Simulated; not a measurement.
# Cr2F8Sr2, BLYP: a self-consistent calculation at fixed positions

Program: an electronic-structure code (development build), plane waves with its own PAW datasets. The cell is strained, with displaced atoms. It was generated, and needn't be a real material.

## Input

Lengths are in Å, energies in eV and positions fractional. Keys for the starting density, mixing and convergence are left out.

```yaml
crystal:
  lattice:
    - [0.022041, 5.765433, -0.240134]
    - [5.772216, 0.022041, -0.007804]
    - [2.90464, 3.124855, -5.676478]
  atoms:
    - { symbol: Cr, position: [0.035568, 0.999528, 0.97761] }
    - { symbol: Cr, position: [0.495071, 0.498966, 0.024929] }
    - { symbol: F, position: [0.468971, 0.454262, 0.731717] }
    - { symbol: F, position: [0.537781, 0.203236, 0.254699] }
    - { symbol: F, position: [0.820884, 0.82063, 0.719731] }
    - { symbol: F, position: [0.203315, 0.55721, 0.229886] }
    - { symbol: F, position: [0.961548, 0.30359, 0.749613] }
    - { symbol: F, position: [0.052886, 0.036252, 0.255292] }
    - { symbol: F, position: [0.301593, 0.921604, 0.753008] }
    - { symbol: F, position: [0.676368, 0.709709, 0.261785] }
    - { symbol: Sr, position: [0.743196, 0.258369, 0.510191] }
    - { symbol: Sr, position: [0.222706, 0.733732, 0.534644] }
kpoints:
  mp_grid: { grid: [4, 4, 3], shift: [0.5, 0.0, 0.5] }
magnetization:
  spin_polarized: false
scf:
  occupations: { method: fermi_dirac }
  lower_state_search: "off"
hamiltonian:
  pseudopotentials: { kind: paw }
  xc: blyp
basis:
  ecutwfc: 420
```

## Result

- Free energy: -20378.8317 eV per cell, -1698.2360 eV per atom (its zero depends on the PAW datasets)
- Energy extrapolated to zero smearing: -20378.6776 eV per cell
- Valence electrons: 104
- k-points at the start of the run: 24
- Spin: not polarised

Electrons near each atom are the smooth valence density's integral over a sphere (radii in Å: Cr 1.40, F 0.96, Sr 1.40). The spheres may overlap, only waves up to 11 Å⁻¹ are summed, and the values aren't ionic charges.

| Atom | Electrons |
|---|---|
| Cr 1 | 13.37 |
| Cr 2 | 13.59 |
| F 3 | 6.70 |
| F 4 | 6.71 |
| F 5 | 6.73 |
| F 6 | 6.77 |
| F 7 | 6.72 |
| F 8 | 6.68 |
| F 9 | 6.77 |
| F 10 | 6.70 |
| Sr 11 | 8.03 |
| Sr 12 | 8.11 |

Long-wave Fourier components of the smooth valence density, as its integral over the cell times exp(-iG·r), in electrons:

| h k l | d, Å | Re | Im |
|---|---|---|---|
| 0 0 1 | 5.538 | 7.07 | 1.77 |
| 1 0 1 | 5.286 | -0.04 | 0.10 |
| 0 1 1 | 5.123 | -0.60 | 2.08 |
| 0 1 0 | 5.114 | -0.43 | 1.83 |
| 1 0 0 | 4.938 | 0.07 | -3.77 |
| 1 1 1 | 4.089 | 19.1 | -0.94 |
| 1 -1 0 | 4.059 | 19.1 | -2.60 |
| 1 1 2 | 3.389 | 31.7 | -3.75 |
| 1 -1 1 | 3.367 | 27.3 | -3.14 |
| 1 0 2 | 3.231 | -0.21 | 4.05 |
| 1 1 0 | 3.198 | 31.4 | -0.07 |
| 1 -1 -1 | 3.188 | 25.8 | 2.03 |
| 0 1 2 | 3.113 | 1.60 | 6.40 |
| 0 1 -1 | 3.107 | 1.01 | -2.94 |

This state isn't known to be the ground state.
